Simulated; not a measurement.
# Cu5Tm, PBE: a self-consistent calculation at fixed positions

Program: an electronic-structure code (development build), plane waves with its own PAW datasets. The cell is a crystal's, with a point defect. It was generated, and needn't be a real material.

## Input

Lengths are in Å, energies in eV and positions fractional. Keys for the starting density, mixing and convergence are left out.

```yaml
crystal:
  lattice:
    - [2.523998, 4.207745, -0.033427]
    - [-2.42077, 4.148146, 0.062634]
    - [-0.080084, 0.014058, 4.117428]
  atoms:
    - { symbol: Cu, position: [0.45591, 0.561379, 0.52234] }
    - { symbol: Cu, position: [0.514777, 0.044051, 0.470947] }
    - { symbol: Cu, position: [0.010716, 0.528734, 0.502553] }
    - { symbol: Tm, position: [0.032632, 0.995804, 0.991881] }
    - { symbol: Cu, position: [0.29762, 0.352491, 0.014977] }
    - { symbol: Cu, position: [0.623032, 0.692444, 0.040625] }
kpoints:
  mp_grid: { grid: [4, 4, 5], shift: [0.5, 0.5, 0.5] }
magnetization:
  spin_polarized: false
scf:
  occupations: { method: fermi_dirac }
  lower_state_search: "off"
hamiltonian:
  pseudopotentials: { kind: paw }
  xc: pbe
basis:
  ecutwfc: 420
```

## Result

- Free energy: -46037.3139 eV per cell, -7672.8856 eV per atom (its zero depends on the PAW datasets)
- Energy extrapolated to zero smearing: -46037.1016 eV per cell
- Valence electrons: 118
- k-points at the start of the run: 40
- Spin: not polarised

Electrons near each atom are the smooth valence density's integral over a sphere (radii in Å: Cu 1.40, Tm 1.40). The spheres may overlap, only waves up to 11 Å⁻¹ are summed, and the values aren't ionic charges.

| Atom | Electrons |
|---|---|
| Cu 1 | 18.93 |
| Cu 2 | 18.87 |
| Cu 3 | 18.85 |
| Tm 4 | 21.07 |
| Cu 5 | 18.92 |
| Cu 6 | 18.81 |

Long-wave Fourier components of the smooth valence density, as its integral over the cell times exp(-iG·r), in electrons:

| h k l | d, Å | Re | Im |
|---|---|---|---|
| 1 0 0 | 4.299 | -14.3 | -12.2 |
| 0 1 0 | 4.208 | -12.8 | 7.39 |
| 1 1 0 | 4.177 | -13.0 | 3.14 |
| 0 0 1 | 4.115 | 1.84 | -5.16 |
| 1 0 -1 | 3.018 | 12.5 | -8.40 |
| 0 1 1 | 2.998 | 16.8 | -3.88 |
| 1 1 1 | 2.943 | 13.3 | -3.80 |
| 1 0 1 | 2.929 | 16.7 | 1.11 |
| 1 1 -1 | 2.920 | 15.3 | -18.3 |
| 0 1 -1 | 2.889 | 14.9 | -0.36 |
| 1 -1 0 | 2.470 | 22.1 | 11.0 |
| 2 1 0 | 2.452 | 23.7 | 0.04 |
| 1 2 0 | 2.401 | 29.3 | 5.60 |
| 1 -1 -1 | 2.155 | 47.6 | 2.21 |

This state isn't known to be the ground state.
